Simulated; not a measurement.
# RhHo, PBE: a self-consistent calculation at fixed positions

Program: an electronic-structure code (development build), plane waves with its own PAW datasets. The cell matches entry 2310894 of the Crystallography Open Database, at 1.004 times its volume per atom.

## Input

Lengths are in Å, energies in eV and positions fractional. Keys for the starting density, mixing and convergence are left out.

```yaml
crystal:
  lattice:
    - [3.39311655, 0.0, 0.0]
    - [0.0, 3.39311655, 0.0]
    - [0.0, 0.0, 3.39311655]
  atoms:
    - { symbol: Rh, position: [0.5, 0.5, 0.5], spin: 1.0 }
    - { symbol: Ho, position: [0.0, 0.0, 0.0], spin: -4.0 }
kpoints:
  mp_grid: { grid: [5, 5, 5], shift: [0.5, 0.5, 0.5] }
magnetization:
  spin_polarized: true
scf:
  occupations: { method: fermi_dirac }
hamiltonian:
  pseudopotentials: { kind: paw }
  xc: pbe
basis:
  ecutwfc: 420
```

## Result

- Free energy: -17723.5274 eV per cell, -8861.7637 eV per atom (its zero depends on the PAW datasets)
- Energy extrapolated to zero smearing: -17723.4600 eV per cell
- Valence electrons: 38
- k-points at the start of the run: 63 (the crystal's symmetry wasn't imposed)
- Spin: collinear
- Total spin moment of the cell: about -3.7 μB

Electrons near each atom are the smooth valence density's integral over a sphere (radii in Å: Rh 1.40, Ho 1.40). The spheres may overlap, only waves up to 11 Å⁻¹ are summed, and the values aren't ionic charges. The spin moments are the program's own, from other spheres that don't overlap.

| Atom | Electrons | Spin moment, μB |
|---|---|---|
| Rh 1 | 16.23 | 0.00 |
| Ho 2 | 19.04 | -3.69 |

Long-wave Fourier components of the smooth valence density, as its integral over the cell times exp(-iG·r), in electrons:

| h k l | d, Å | Re | Im |
|---|---|---|---|
| 0 0 1 | 3.393 | 2.79 | 0.00 |
| 0 1 0 | 3.393 | 2.79 | 0.00 |
| 1 0 0 | 3.393 | 2.79 | 0.00 |
| 0 1 1 | 2.399 | 19.8 | 0.00 |
| 0 1 -1 | 2.399 | 19.8 | 0.00 |
| 1 0 1 | 2.399 | 19.8 | 0.00 |
| 1 0 -1 | 2.399 | 19.8 | 0.00 |
| 1 1 0 | 2.399 | 19.8 | 0.00 |
| 1 -1 0 | 2.399 | 19.8 | 0.00 |
| 1 1 1 | 1.959 | 2.70 | 0.00 |
| 1 1 -1 | 1.959 | 2.71 | 0.00 |
| 1 -1 1 | 1.959 | 2.70 | 0.00 |
| 1 -1 -1 | 1.959 | 2.70 | 0.00 |
| 0 0 2 | 1.697 | 12.4 | 0.00 |

This state isn't known to be the ground state. An open f shell has many self-consistent states, and a run often ends in a higher one.
